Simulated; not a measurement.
# Li2KGd, PBEsol: a self-consistent calculation at fixed positions

Program: an electronic-structure code (development build), plane waves with its own PAW datasets. The cell is a known structure type with other elements put in, at an estimated volume. It was generated, and needn't be a real material.

## Input

Lengths are in Å, energies in eV and positions fractional. Keys for the starting density, mixing and convergence are left out.

```yaml
crystal:
  lattice:
    - [1.98035255, 3.43006869, 0.0]
    - [-1.98035255, 3.43006869, 0.0]
    - [0.0, -2.28671213, 7.17290912]
  atoms:
    - { symbol: Li, position: [0.26259, 0.26259, 0.78777] }
    - { symbol: Li, position: [0.73741, 0.73741, 0.21223] }
    - { symbol: K, position: [0.5, 0.5, 0.5] }
    - { symbol: Gd, position: [0.0, 0.0, 0.0] }
kpoints:
  mp_grid: { grid: [5, 5, 3], shift: [0.0, 0.0, 0.5] }
magnetization:
  spin_polarized: false
scf:
  occupations: { method: fermi_dirac, width: 0.0412 }
  lower_state_search: "off"
hamiltonian:
  pseudopotentials: { kind: paw }
  xc: pbesol
basis:
  ecutwfc: 420
```

## Result

- Free energy: -11139.5920 eV per cell, -2784.8980 eV per atom (its zero depends on the PAW datasets)
- Energy extrapolated to zero smearing: -11139.4409 eV per cell
- Valence electrons: 33
- k-points at the start of the run: 24
- Spin: not polarised

Electrons near each atom are the smooth valence density's integral over a sphere (radii in Å: Li 1.40, K 1.40, Gd 1.40). The spheres may overlap, only waves up to 11 Å⁻¹ are summed, and the values aren't ionic charges.

| Atom | Electrons |
|---|---|
| Li 1 | 2.75 |
| Li 2 | 2.75 |
| K 3 | 7.91 |
| Gd 4 | 15.95 |

Long-wave Fourier components of the smooth valence density, as its integral over the cell times exp(-iG·r), in electrons:

| h k l | d, Å | Re | Im |
|---|---|---|---|
| 0 0 1 | 7.173 | 9.51 | 0.00 |
| 0 0 2 | 3.587 | 14.2 | 0.00 |
| 1 1 -1 | 3.387 | 5.59 | 0.00 |
| 0 1 0 | 3.387 | 5.59 | 0.00 |
| 1 0 0 | 3.387 | 5.59 | 0.00 |
| 1 1 0 | 3.268 | 13.0 | 0.00 |
| 0 1 -1 | 3.268 | 13.0 | 0.00 |
| 1 0 -1 | 3.268 | 13.0 | 0.00 |
| 1 1 -2 | 2.892 | 18.3 | 0.00 |
| 0 1 1 | 2.892 | 18.3 | 0.00 |
| 1 0 1 | 2.892 | 18.3 | 0.00 |
| 0 1 -2 | 2.682 | 3.76 | 0.00 |
| 1 1 1 | 2.682 | 3.76 | 0.00 |
| 1 0 -2 | 2.682 | 3.76 | 0.00 |

This state isn't known to be the ground state.
